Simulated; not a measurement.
# Zn2Pd2, HSE06: a self-consistent calculation at fixed positions

Program: an electronic-structure code (development build), plane waves with its own PAW datasets. The cell is strained, with displaced atoms. It was generated, and needn't be a real material.

## Input

Lengths are in Å, energies in eV and positions fractional. Keys for the starting density, mixing and convergence are left out.

```yaml
crystal:
  lattice:
    - [3.918365, -0.03921, -0.022946]
    - [-0.03921, 3.916208, 0.035278]
    - [-0.018726, 0.02879, 3.306883]
  atoms:
    - { symbol: Zn, position: [0.999583, 0.511261, 0.495654] }
    - { symbol: Zn, position: [0.524945, 0.996545, 0.503272] }
    - { symbol: Pd, position: [0.996061, 0.019309, 0.999665], spin: 1.0 }
    - { symbol: Pd, position: [0.499136, 0.496096, 0.007258], spin: 1.0 }
kpoints:
  mp_grid: { grid: [3, 3, 3], shift: [0, 0, 0] }
magnetization:
  spin_polarized: true
scf:
  occupations: { method: fermi_dirac, width: 0.0912 }
hamiltonian:
  pseudopotentials: { kind: paw }
  xc: hse06
basis:
  ecutwfc: 420
```

## Result

The hybrid ran on the mesh above. Its free energy and density were then corrected to a 5×5×5 mesh, by adding the change that a PBE run showed between the two meshes.

- Free energy: -20590.7534 eV per cell, -5147.6884 eV per atom (its zero depends on the PAW datasets)
- Valence electrons: 60
- k-points at the start of the run: 14
- Spin: collinear, with every site's spin moment under 0.01 μB

Electrons near each atom are the smooth valence density's integral over a sphere (radii in Å: Zn 1.40, Pd 1.40). The spheres may overlap, only waves up to 11 Å⁻¹ are summed, and the values aren't ionic charges.

| Atom | Electrons |
|---|---|
| Zn 1 | 11.73 |
| Zn 2 | 11.75 |
| Pd 3 | 17.74 |
| Pd 4 | 17.75 |

Long-wave Fourier components of the smooth valence density, as its integral over the cell times exp(-iG·r), in electrons:

| h k l | d, Å | Re | Im |
|---|---|---|---|
| 1 0 0 | 3.918 | 0.11 | 1.80 |
| 0 1 0 | 3.915 | -0.08 | -1.13 |
| 0 0 1 | 3.306 | 7.34 | -0.61 |
| 1 -1 0 | 2.797 | 5.80 | 2.26 |
| 1 1 0 | 2.742 | 5.60 | 0.92 |
| 0 1 1 | 2.548 | -0.08 | -1.32 |
| 1 0 -1 | 2.541 | -0.06 | -1.13 |
| 1 0 1 | 2.513 | -0.11 | -0.90 |
| 0 1 -1 | 2.505 | -0.08 | -2.97 |
| 1 -1 -1 | 2.158 | 29.9 | 0.64 |
| 1 1 1 | 2.115 | 29.3 | -2.19 |
| 1 -1 1 | 2.114 | 29.1 | 0.01 |
| 1 1 -1 | 2.106 | 29.1 | -1.58 |
| 2 0 0 | 1.959 | 26.6 | -1.48 |

This state isn't known to be the ground state.
